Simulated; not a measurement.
# Se4Y4, a composed functional: a self-consistent calculation at fixed positions

Program: an electronic-structure code (development build), plane waves with its own PAW datasets. The cell is strained, with displaced atoms. It was generated, and needn't be a real material.

## Input

Lengths are in Å, energies in eV and positions fractional. Keys for the starting density, mixing and convergence are left out.

```yaml
crystal:
  lattice:
    - [-2.954448, 2.922561, 5.637948]
    - [2.877603, -3.053085, 5.664788]
    - [2.827842, 2.899639, -0.051842]
  atoms:
    - { symbol: Se, position: [0.291996, 0.247598, 0.008656] }
    - { symbol: Se, position: [0.318798, 0.727772, 0.458672] }
    - { symbol: Se, position: [0.746605, 0.223489, 0.437914] }
    - { symbol: Se, position: [0.723182, 0.734043, 0.958628] }
    - { symbol: "Y", position: [0.959038, 0.036613, 0.995385] }
    - { symbol: "Y", position: [0.041512, 0.542804, 0.564204] }
    - { symbol: "Y", position: [0.457573, 0.014152, 0.471763] }
    - { symbol: "Y", position: [0.515211, 0.511961, 0.062033] }
kpoints:
  mp_grid: { grid: [3, 3, 5], shift: [0.0, 0.0, 0.0] }
magnetization:
  spin_polarized: false
scf:
  occupations: { method: tetrahedron }
  lower_state_search: "off"
hamiltonian:
  pseudopotentials: { kind: paw }
  xc: { exchange: r2scan, correlation: pbesol }
basis:
  ecutwfc: 500
```

## Result

- Free energy: -37414.2971 eV per cell, -4676.7871 eV per atom (its zero depends on the PAW datasets)
- Valence electrons: 108
- k-points at the start of the run: 23
- Spin: not polarised

Electrons near each atom are the smooth valence density's integral over a sphere (radii in Å: Se 1.40, Y 1.40). The spheres may overlap, only waves up to 11 Å⁻¹ are summed, and the values aren't ionic charges.

| Atom | Electrons |
|---|---|
| Se 1 | 15.35 |
| Se 2 | 15.57 |
| Se 3 | 15.42 |
| Se 4 | 15.33 |
| Y 5 | 8.99 |
| Y 6 | 8.90 |
| Y 7 | 9.10 |
| Y 8 | 9.28 |

Long-wave Fourier components of the smooth valence density, as its integral over the cell times exp(-iG·r), in electrons:

| h k l | d, Å | Re | Im |
|---|---|---|---|
| 0 1 0 | 6.734 | -0.78 | 0.23 |
| 1 0 0 | 6.694 | -13.1 | 0.07 |
| 1 1 0 | 5.650 | 1.33 | -0.12 |
| 1 -1 0 | 4.174 | 1.30 | 6.90 |
| 0 0 1 | 4.048 | 1.12 | -6.59 |
| 0 1 -1 | 3.524 | 4.15 | -1.34 |
| 1 0 1 | 3.471 | -0.69 | 11.5 |
| 1 0 -1 | 3.457 | 2.07 | -2.48 |
| 1 2 0 | 3.441 | 11.1 | -3.57 |
| 2 1 0 | 3.425 | 1.70 | 12.6 |
| 0 1 1 | 3.417 | -7.28 | -4.35 |
| 0 2 0 | 3.367 | -23.6 | -17.6 |
| 2 0 0 | 3.347 | -19.4 | 12.3 |
| 1 1 -1 | 3.331 | -21.2 | 11.3 |

This state isn't known to be the ground state.
